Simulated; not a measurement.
# Si2Cd2Ba, a composed functional: a self-consistent calculation at fixed positions

Program: an electronic-structure code (development build), plane waves with its own PAW datasets. The cell is a known structure type with other elements put in, then strained and with its atoms displaced. It was generated, and needn't be a real material.

## Input

Lengths are in Å, energies in eV and positions fractional. Keys for the starting density, mixing and convergence are left out.

```yaml
crystal:
  lattice:
    - [-0.005698, 4.575004, -0.024962]
    - [4.710292, -0.005698, 0.016356]
    - [2.33321, 2.313784, -5.355463]
  atoms:
    - { symbol: Si, position: [0.374022, 0.408563, 0.240219] }
    - { symbol: Si, position: [0.622139, 0.646615, 0.769882] }
    - { symbol: Cd, position: [0.75686, 0.259662, 0.484906] }
    - { symbol: Cd, position: [0.297525, 0.766057, 0.487824] }
    - { symbol: Ba, position: [0.029243, 0.98168, 0.000816] }
kpoints:
  mp_grid: { grid: [4, 4, 4], shift: [0.0, 0.5, 0.0] }
magnetization:
  spin_polarized: false
scf:
  occupations: { method: fermi_dirac, width: 0.0442 }
  lower_state_search: "off"
hamiltonian:
  pseudopotentials: { kind: paw }
  xc:
    exchange: { pbe: { weight: 1.0, kappa: 1.27, mu: 0.2457 } }
    correlation: pbe
basis:
  ecutwfc: 420
```

## Result

- Free energy: -23835.1536 eV per cell, -4767.0307 eV per atom (its zero depends on the PAW datasets)
- Energy extrapolated to zero smearing: -23835.1518 eV per cell
- Valence electrons: 58
- k-points at the start of the run: 32
- Spin: not polarised

Electrons near each atom are the smooth valence density's integral over a sphere (radii in Å: Si 1.40, Cd 1.40, Ba 1.40). The spheres may overlap, only waves up to 11 Å⁻¹ are summed, and the values aren't ionic charges.

| Atom | Electrons |
|---|---|
| Si 1 | 3.33 |
| Si 2 | 3.26 |
| Cd 3 | 18.88 |
| Cd 4 | 18.88 |
| Ba 5 | 7.43 |

Long-wave Fourier components of the smooth valence density, as its integral over the cell times exp(-iG·r), in electrons:

| h k l | d, Å | Re | Im |
|---|---|---|---|
| 0 0 1 | 5.351 | -27.3 | -3.00 |
| 0 1 0 | 4.322 | 3.05 | 1.19 |
| 0 1 1 | 4.300 | 1.41 | 1.30 |
| 1 0 1 | 4.223 | 6.47 | -1.36 |
| 1 0 0 | 4.190 | -1.69 | -0.34 |
| 1 -1 0 | 3.286 | -21.8 | 1.90 |
| 1 1 1 | 3.278 | -21.2 | 3.84 |
| 0 1 -1 | 2.853 | 3.98 | 0.24 |
| 0 1 2 | 2.834 | 5.12 | 0.14 |
| 1 0 2 | 2.828 | 0.31 | -0.64 |
| 1 -1 1 | 2.816 | 28.6 | -0.96 |
| 1 1 2 | 2.799 | 28.4 | -2.33 |
| 1 0 -1 | 2.798 | 7.02 | -1.25 |
| 1 1 0 | 2.791 | 27.5 | -6.51 |

This state isn't known to be the ground state.
